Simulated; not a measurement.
# ReTi, PBEsol +U with spin-orbit coupling: a self-consistent calculation at fixed positions

Program: an electronic-structure code (development build), plane waves with its own PAW datasets. The cell is strained, with displaced atoms. It was generated, and needn't be a real material.

## Input

Lengths are in Å, energies in eV and positions fractional. Keys for the starting density, mixing and convergence are left out.

```yaml
crystal:
  lattice:
    - [3.121279, -0.047796, 0.018041]
    - [-0.047796, 3.119096, -0.027476]
    - [0.018041, -0.027476, 3.225245]
  atoms:
    - { symbol: Re, position: [0.951069, 0.984655, 0.994654] }
    - { symbol: Ti, position: [0.529422, 0.495357, 0.439492] }
kpoints:
  mp_grid: { grid: [6, 6, 6], shift: [0.5, 0.0, 0.0] }
magnetization:
  noncollinear: true
  spin_orbit: true
scf:
  occupations: { method: fermi_dirac }
hamiltonian:
  pseudopotentials: { kind: paw_fr }
  xc: pbesol
  hubbard:
    projectors: all-electron-ortho-atomic
    sites: [{ species: Re, l: d, u_eff: 3.55 }]
basis:
  ecutwfc: 420
```

## Result

- Free energy: -13233.9093 eV per cell, -6616.9547 eV per atom (its zero depends on the PAW datasets)
- Energy extrapolated to zero smearing: -13233.8772 eV per cell
- Valence electrons: 27
- k-points at the start of the run: 108
- Spin: spinor wavefunctions, with every site's spin moment under 0.01 μB

Electrons near each atom are the smooth valence density's integral over a sphere (radii in Å: Re 1.40, Ti 1.40). The spheres may overlap, only waves up to 11 Å⁻¹ are summed, and the values aren't ionic charges.

| Atom | Electrons |
|---|---|
| Re 1 | 13.78 |
| Ti 2 | 11.32 |

Eigenvalues of the Hubbard occupation matrices (spin and orbital together):

- Re 1 5d: 0.48 0.48 0.50 0.50 0.57 0.57 0.77 0.77 0.78 0.78

Long-wave Fourier components of the smooth valence density, as its integral over the cell times exp(-iG·r), in electrons:

| h k l | d, Å | Re | Im |
|---|---|---|---|
| 0 0 1 | 3.225 | 1.72 | -2.61 |
| 1 0 0 | 3.120 | 0.80 | 4.05 |
| 0 1 0 | 3.118 | 1.03 | 0.62 |
| 0 1 -1 | 2.261 | 10.8 | -1.55 |
| 1 0 1 | 2.255 | 10.7 | 2.96 |
| 1 -1 0 | 2.240 | 10.8 | 0.00 |
| 1 0 -1 | 2.230 | 9.85 | -1.43 |
| 0 1 1 | 2.223 | 10.4 | 2.86 |
| 1 1 0 | 2.172 | 10.0 | 1.25 |
| 1 -1 1 | 1.857 | -0.47 | 0.23 |
| 1 -1 -1 | 1.823 | 0.20 | 2.99 |
| 1 1 -1 | 1.805 | -0.15 | 3.41 |
| 1 1 1 | 1.798 | -0.72 | 0.62 |
| 0 0 2 | 1.612 | 5.20 | 2.54 |

This state isn't known to be the ground state.
